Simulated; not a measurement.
# Sr2Cu3Se2F2, r2SCAN: a self-consistent calculation at fixed positions

Program: an electronic-structure code (development build), plane waves with its own PAW datasets. The cell is a known structure type with other elements put in, at an estimated volume. It was generated, and needn't be a real material.

## Input

Lengths are in Å, energies in eV and positions fractional. Keys for the starting density, mixing and convergence are left out.

```yaml
crystal:
  lattice:
    - [0.0, 3.991752, 0.0]
    - [3.991752, 0.0, 0.0]
    - [1.995876, 1.995876, -9.275476]
  atoms:
    - { symbol: Sr, position: [0.5921, 0.5921, 0.8158] }
    - { symbol: Sr, position: [0.4079, 0.4079, 0.1842] }
    - { symbol: Cu, position: [0.0, 0.0, 0.0] }
    - { symbol: Se, position: [0.171, 0.171, 0.658] }
    - { symbol: Se, position: [0.829, 0.829, 0.342] }
    - { symbol: Cu, position: [0.25, 0.75, 0.5] }
    - { symbol: Cu, position: [0.75, 0.25, 0.5] }
    - { symbol: F, position: [0.0, 0.5, 0.0] }
    - { symbol: F, position: [0.5, 0.0, 0.0] }
kpoints:
  mp_grid: { grid: [5, 5, 2], shift: [0.5, 0.5, 0.5] }
magnetization:
  spin_polarized: true
  magnetic_field: 11.16
scf:
  occupations: { method: fermi_dirac, width: 0.0226 }
hamiltonian:
  pseudopotentials: { kind: paw }
  xc: r2scan
basis:
  ecutwfc: 500
```

## Result

- Free energy: -39586.4225 eV per cell, -4398.4914 eV per atom (its zero depends on the PAW datasets)
- Energy extrapolated to zero smearing: -39586.4210 eV per cell
- Valence electrons: 123
- k-points at the start of the run: 15
- Spin: collinear, with every site's spin moment under 0.01 μB

Electrons near each atom are the smooth valence density's integral over a sphere (radii in Å: Sr 1.40, Cu 1.40, Se 1.40, F 0.96). The spheres may overlap, only waves up to 11 Å⁻¹ are summed, and the values aren't ionic charges.

| Atom | Electrons |
|---|---|
| Sr 1 | 8.13 |
| Sr 2 | 8.13 |
| Cu 3 | 18.92 |
| Se 4 | 15.25 |
| Se 5 | 15.25 |
| Cu 6 | 18.59 |
| Cu 7 | 18.59 |
| F 8 | 6.80 |
| F 9 | 6.80 |

Long-wave Fourier components of the smooth valence density, as its integral over the cell times exp(-iG·r), in electrons:

| h k l | d, Å | Re | Im |
|---|---|---|---|
| 0 0 1 | 9.275 | -14.3 | 0.00 |
| 0 0 2 | 4.638 | 42.9 | 0.00 |
| 0 1 0 | 3.902 | 18.2 | 0.00 |
| 0 1 1 | 3.902 | 18.2 | 0.00 |
| 1 0 0 | 3.902 | 18.2 | 0.00 |
| 1 0 1 | 3.902 | 18.2 | 0.00 |
| 0 1 2 | 3.354 | -6.24 | 0.00 |
| 0 1 -1 | 3.354 | -6.24 | 0.00 |
| 1 0 2 | 3.354 | -6.24 | 0.00 |
| 1 0 -1 | 3.354 | -6.24 | 0.00 |
| 0 0 3 | 3.092 | 9.13 | 0.00 |
| 1 1 1 | 2.823 | 4.81 | 0.00 |
| 1 -1 0 | 2.823 | 4.81 | 0.00 |
| 0 1 3 | 2.718 | 34.2 | 0.00 |

This state isn't known to be the ground state.
